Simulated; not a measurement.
# Sb4Nd3Pt7, a composed functional: a self-consistent calculation at fixed positions

Program: an electronic-structure code (development build), plane waves with its own PAW datasets. The cell is a slab in vacuum. It was generated, and needn't be a real material.

## Input

Lengths are in Å, energies in eV and positions fractional. Keys for the starting density, mixing and convergence are left out.

```yaml
crystal:
  lattice:
    - [8.536342, 0.0, 0.0]
    - [-2.171762, 8.259725, 0.0]
    - [0.0, 0.0, 12.660304]
  atoms:
    - { symbol: Sb, position: [0.106437, 0.437829, 0.072758] }
    - { symbol: Sb, position: [0.787354, 0.643405, 0.177725] }
    - { symbol: Nd, position: [0.646658, 0.311646, 0.032864] }
    - { symbol: Nd, position: [0.263175, 0.774525, 0.25503] }
    - { symbol: Nd, position: [0.973123, 0.050042, 0.117965] }
    - { symbol: Pt, position: [0.082594, 0.743082, 0.03259] }
    - { symbol: Pt, position: [0.827835, 0.33535, 0.23619] }
    - { symbol: Pt, position: [0.573702, 0.876605, 0.086121] }
    - { symbol: Pt, position: [0.3589, 0.21012, 0.183558] }
    - { symbol: Pt, position: [0.612313, 0.766311, 0.295218] }
    - { symbol: Pt, position: [0.197103, 0.385086, 0.270925] }
    - { symbol: Pt, position: [0.457529, 0.551908, 0.114857] }
    - { symbol: Sb, position: [0.299489, 0.996177, 0.035236] }
    - { symbol: Sb, position: [0.624371, 0.117591, 0.247319] }
kpoints:
  mp_grid: { grid: [2, 2, 1], shift: [0.0, 0.0, 0.0] }
magnetization:
  spin_polarized: false
scf:
  occupations: { method: fermi_dirac }
  lower_state_search: "off"
hamiltonian:
  pseudopotentials: { kind: paw }
  xc: { exchange: { rpw86: 0.46, rpbe: 0.54 }, correlation: lyp }
basis:
  ecutwfc: 420
```

## Result

- Free energy: -135969.8190 eV per cell, -9712.1299 eV per atom (its zero depends on the PAW datasets)
- Energy extrapolated to zero smearing: -135968.9939 eV per cell
- Valence electrons: 228
- k-points at the start of the run: 4
- Spin: not polarised

Electrons near each atom are the smooth valence density's integral over a sphere (radii in Å: Sb 1.40, Nd 1.40, Pt 1.40). The spheres may overlap, only waves up to 11 Å⁻¹ are summed, and the values aren't ionic charges.

| Atom | Electrons |
|---|---|
| Sb 1 | 13.09 |
| Sb 2 | 13.16 |
| Nd 3 | 11.51 |
| Nd 4 | 11.45 |
| Nd 5 | 11.47 |
| Pt 6 | 16.97 |
| Pt 7 | 17.19 |
| Pt 8 | 16.83 |
| Pt 9 | 17.03 |
| Pt 10 | 16.87 |
| Pt 11 | 16.86 |
| Pt 12 | 16.84 |
| Sb 13 | 13.31 |
| Sb 14 | 13.49 |

Long-wave Fourier components of the smooth valence density, as its integral over the cell times exp(-iG·r), in electrons:

| h k l | d, Å | Re | Im |
|---|---|---|---|
| 0 0 1 | 12.660 | 103 | -153 |
| 0 1 0 | 8.260 | -8.36 | 2.46 |
| 1 0 0 | 8.256 | -23.1 | -7.38 |
| 0 1 1 | 6.918 | -3.78 | 17.0 |
| 0 1 -1 | 6.918 | 8.17 | -5.57 |
| 1 0 1 | 6.915 | 0.39 | 8.11 |
| 1 0 -1 | 6.915 | -6.32 | -34.2 |
| 1 -1 0 | 6.762 | -14.6 | 9.21 |
| 0 0 2 | 6.330 | -32.2 | -80.1 |
| 1 -1 1 | 5.964 | 11.6 | -12.9 |
| 1 -1 -1 | 5.964 | -28.0 | -19.4 |
| 1 1 0 | 5.214 | -19.2 | -4.28 |
| 0 1 2 | 5.024 | 10.3 | 21.9 |
| 0 1 -2 | 5.024 | 15.2 | 16.7 |

This state isn't known to be the ground state.
